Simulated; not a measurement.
# Gd2Cd4, r2SCAN: a self-consistent calculation at fixed positions

Program: an electronic-structure code (development build), plane waves with its own PAW datasets. The cell is a known structure type with other elements put in, at an estimated volume. It was generated, and needn't be a real material.

## Input

Lengths are in Å, energies in eV and positions fractional. Keys for the starting density, mixing and convergence are left out.

```yaml
crystal:
  lattice:
    - [0.0, 8.5792936, 0.0]
    - [4.95325948, 0.0, 0.0]
    - [0.0, 0.0, 3.44012254]
  atoms:
    - { symbol: Gd, position: [0.0, 0.0, 0.0], spin: 7.0 }
    - { symbol: Gd, position: [0.5, 0.5, 0.0], spin: 7.0 }
    - { symbol: Cd, position: [0.33335, 0.99995, 0.43] }
    - { symbol: Cd, position: [0.83335, 0.49995, 0.43] }
    - { symbol: Cd, position: [0.16665, 0.50005, 0.57] }
    - { symbol: Cd, position: [0.66665, 5.0e-05, 0.57] }
kpoints:
  mp_grid: { grid: [2, 4, 5], shift: [0.0, 0.0, 0.0] }
magnetization:
  spin_polarized: true
scf:
  occupations: { method: fermi_dirac }
hamiltonian:
  pseudopotentials: { kind: paw }
  xc: r2scan
basis:
  ecutwfc: 500
```

## Result

- Free energy: -51767.2393 eV per cell, -8627.8732 eV per atom (its zero depends on the PAW datasets)
- Energy extrapolated to zero smearing: -51767.1780 eV per cell
- Valence electrons: 116
- k-points at the start of the run: 22
- Spin: collinear
- Total spin moment of the cell: about 15.8 μB

Electrons near each atom are the smooth valence density's integral over a sphere (radii in Å: Gd 1.40, Cd 1.40). The spheres may overlap, only waves up to 11 Å⁻¹ are summed, and the values aren't ionic charges. The spin moments are the program's own, from other spheres that don't overlap.

| Atom | Electrons | Spin moment, μB |
|---|---|---|
| Gd 1 | 15.66 | 7.36 |
| Gd 2 | 15.66 | 7.36 |
| Cd 3 | 18.84 | 0.02 |
| Cd 4 | 18.84 | 0.02 |
| Cd 5 | 18.84 | 0.02 |
| Cd 6 | 18.84 | 0.02 |

Long-wave Fourier components of the smooth valence density, as its integral over the cell times exp(-iG·r), in electrons:

| h k l | d, Å | Re | Im |
|---|---|---|---|
| 1 1 0 | 4.290 | -6.00 | 0.00 |
| 1 -1 0 | 4.290 | -6.03 | 0.00 |
| 2 0 0 | 4.290 | -5.99 | 0.00 |
| 0 0 1 | 3.440 | -30.2 | 0.00 |
| 1 1 1 | 2.684 | 22.7 | 0.00 |
| 1 1 -1 | 2.684 | 59.3 | 0.00 |
| 1 -1 1 | 2.684 | 22.7 | 0.00 |
| 1 -1 -1 | 2.684 | 59.3 | 0.00 |
| 2 0 1 | 2.684 | 59.3 | 0.00 |
| 2 0 -1 | 2.684 | 22.7 | 0.00 |
| 0 2 0 | 2.477 | 63.3 | 0.00 |
| 3 1 0 | 2.477 | 63.4 | 0.00 |
| 3 -1 0 | 2.477 | 63.4 | 0.00 |
| 2 2 0 | 2.145 | -5.37 | 0.00 |

This state isn't known to be the ground state.
